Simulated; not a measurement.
# Cl6Sm2V2, PBE: a self-consistent calculation at fixed positions

Program: an electronic-structure code (development build), plane waves with its own PAW datasets. The cell is a known structure type with other elements put in, at an estimated volume. It was generated, and needn't be a real material.

## Input

Lengths are in Å, energies in eV and positions fractional. Keys for the starting density, mixing and convergence are left out.

```yaml
crystal:
  lattice:
    - [3.46860204, 6.00779249, 0.0]
    - [-3.46860204, 6.00779249, 0.0]
    - [0.0, 0.0, 5.78740068]
  atoms:
    - { symbol: Cl, position: [0.1571, 0.1571, 0.25] }
    - { symbol: Cl, position: [0.8429, 0.3142, 0.75] }
    - { symbol: Cl, position: [0.6858, 0.1571, 0.25] }
    - { symbol: Cl, position: [0.8429, 0.8429, 0.75] }
    - { symbol: Cl, position: [0.1571, 0.6858, 0.25] }
    - { symbol: Cl, position: [0.3142, 0.8429, 0.75] }
    - { symbol: Sm, position: [0.6667, 0.6666, 0.25] }
    - { symbol: Sm, position: [0.3334, 0.3333, 0.75] }
    - { symbol: V, position: [0.0, 0.0, 0.0] }
    - { symbol: V, position: [0.0, 0.0, 0.5] }
kpoints:
  mp_grid: { grid: [3, 3, 3], shift: [0.0, 0.0, 0.5] }
magnetization:
  spin_polarized: true
scf:
  occupations: { method: cold, width: 0.2754 }
hamiltonian:
  pseudopotentials: { kind: paw }
  xc: pbe
basis:
  ecutwfc: 420
```

## Result

- Free energy: -28802.2514 eV per cell, -2880.2251 eV per atom (its zero depends on the PAW datasets)
- Energy extrapolated to zero smearing: -28802.2649 eV per cell
- Valence electrons: 100
- k-points at the start of the run: 14 (the crystal's symmetry wasn't imposed)
- Spin: collinear
- Total spin moment of the cell: about 13.7 μB

Electrons near each atom are the smooth valence density's integral over a sphere (radii in Å: Cl 1.28, Sm 1.40, V 1.40). The spheres may overlap, only waves up to 11 Å⁻¹ are summed, and the values aren't ionic charges. The spin moments are the program's own, from other spheres that don't overlap.

| Atom | Electrons | Spin moment, μB |
|---|---|---|
| Cl 1 | 6.32 | 0.00 |
| Cl 2 | 6.32 | 0.00 |
| Cl 3 | 6.32 | 0.00 |
| Cl 4 | 6.32 | 0.00 |
| Cl 5 | 6.32 | 0.00 |
| Cl 6 | 6.32 | 0.00 |
| Sm 7 | 13.75 | 6.21 |
| Sm 8 | 13.75 | 6.21 |
| V 9 | 12.48 | -1.92 |
| V 10 | 12.50 | 2.30 |

Long-wave Fourier components of the smooth valence density, as its integral over the cell times exp(-iG·r), in electrons:

| h k l | d, Å | Re | Im |
|---|---|---|---|
| 1 0 0 | 6.008 | 18.0 | 0.00 |
| 0 1 0 | 6.008 | 18.0 | 0.00 |
| 1 1 0 | 6.008 | 18.0 | 0.00 |
| 0 0 1 | 5.787 | 0.03 | 0.00 |
| 1 0 1 | 4.168 | 12.0 | -0.01 |
| 1 0 -1 | 4.168 | -12.1 | 0.01 |
| 0 1 1 | 4.168 | 12.0 | 0.01 |
| 0 1 -1 | 4.168 | -12.1 | -0.01 |
| 1 1 1 | 4.168 | -12.1 | 0.00 |
| 1 1 -1 | 4.168 | 12.0 | 0.00 |
| 1 -1 0 | 3.469 | 30.3 | -0.01 |
| 1 2 0 | 3.469 | 30.3 | 0.00 |
| 2 1 0 | 3.469 | 30.3 | 0.00 |
| 2 0 0 | 3.004 | -2.39 | 0.01 |

This state isn't known to be the ground state. An open f shell has many self-consistent states, and a run often ends in a higher one.
